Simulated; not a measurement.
# Ho4O4Se2, LDA +U: a self-consistent calculation at fixed positions

Program: an electronic-structure code (development build), plane waves with its own PAW datasets. The cell is a known structure type with other elements put in, at an estimated volume. It was generated, and needn't be a real material.

## Input

Lengths are in Å, energies in eV and positions fractional. Keys for the starting density, mixing and convergence are left out.

```yaml
crystal:
  lattice:
    - [3.83720634, 0.0, 0.0]
    - [-1.91860367, 3.32311908, 0.0]
    - [0.0, 0.0, 13.276227]
  atoms:
    - { symbol: Ho, position: [0.33333, 0.66666, 0.13915], spin: 4.0 }
    - { symbol: Ho, position: [0.33333, 0.66666, 0.63915], spin: 4.0 }
    - { symbol: Ho, position: [0.66666, 0.33333, 0.36085], spin: 4.0 }
    - { symbol: Ho, position: [0.66666, 0.33333, 0.86085], spin: 4.0 }
    - { symbol: O, position: [0.33333, 0.66666, 0.321], spin: 0.0 }
    - { symbol: O, position: [0.33333, 0.66666, 0.821], spin: 0.0 }
    - { symbol: O, position: [0.66666, 0.33333, 0.179], spin: 0.0 }
    - { symbol: O, position: [0.66666, 0.33333, 0.679], spin: 0.0 }
    - { symbol: Se, position: [0.0, 0.0, 0.0], spin: 0.0 }
    - { symbol: Se, position: [0.0, 0.0, 0.5], spin: 0.0 }
kpoints:
  mp_grid: { grid: [5, 5, 2], shift: [0.0, 0.0, 0.5] }
magnetization:
  spin_polarized: true
scf:
  occupations: { method: methfessel_paxton, width: 0.164 }
  lower_state_search: full
hamiltonian:
  pseudopotentials: { kind: paw }
  xc: lda
  hubbard:
    projectors: all-electron-atomic
    sites:
      - { species: Ho, l: f, u_eff: 7.09 }
      - { species: O, l: p, u_eff: 6.58 }
basis:
  ecutwfc: 420
```

## Result

- Free energy: -57397.5879 eV per cell, -5739.7588 eV per atom (its zero depends on the PAW datasets)
- Energy extrapolated to zero smearing: -57397.5879 eV per cell
- Valence electrons: 140
- k-points at the start of the run: 25 (the crystal's symmetry wasn't imposed)
- Spin: collinear
- Total spin moment of the cell: about 0.0 μB

Electrons near each atom are the smooth valence density's integral over a sphere (radii in Å: Ho 1.40, O 0.95, Se 1.40). The spheres may overlap, only waves up to 11 Å⁻¹ are summed, and the values aren't ionic charges. The spin moments are the program's own, from other spheres that don't overlap.

| Atom | Electrons | Spin moment, μB |
|---|---|---|
| Ho 1 | 18.82 | -3.95 |
| Ho 2 | 18.82 | 3.95 |
| Ho 3 | 18.82 | -3.95 |
| Ho 4 | 18.82 | 3.95 |
| O 5 | 5.75 | 0.01 |
| O 6 | 5.75 | -0.01 |
| O 7 | 5.75 | 0.01 |
| O 8 | 5.75 | -0.01 |
| Se 9 | 15.28 | 0.00 |
| Se 10 | 15.28 | 0.00 |

Long-wave Fourier components of the smooth valence density, as its integral over the cell times exp(-iG·r), in electrons:

| h k l | d, Å | Re | Im |
|---|---|---|---|
| 0 0 2 | 6.638 | 1.81 | 0.00 |
| 0 1 0 | 3.323 | -15.2 | 0.00 |
| 1 -1 0 | 3.323 | -15.2 | 0.00 |
| 1 0 0 | 3.323 | -15.2 | 0.00 |
| 0 0 4 | 3.319 | -34.4 | 0.00 |
| 0 1 2 | 2.972 | 65.3 | 0.00 |
| 0 1 -2 | 2.972 | -0.63 | 0.00 |
| 1 -1 2 | 2.972 | 65.3 | 0.00 |
| 1 -1 -2 | 2.972 | -0.63 | 0.00 |
| 1 0 2 | 2.972 | -0.63 | 0.00 |
| 1 0 -2 | 2.972 | 65.3 | 0.00 |
| 0 1 4 | 2.348 | 39.7 | 0.00 |
| 0 1 -4 | 2.348 | 40.9 | 0.00 |
| 1 -1 4 | 2.348 | 39.7 | 0.00 |

This state isn't known to be the ground state. An open f shell has many self-consistent states, and a run often ends in a higher one.
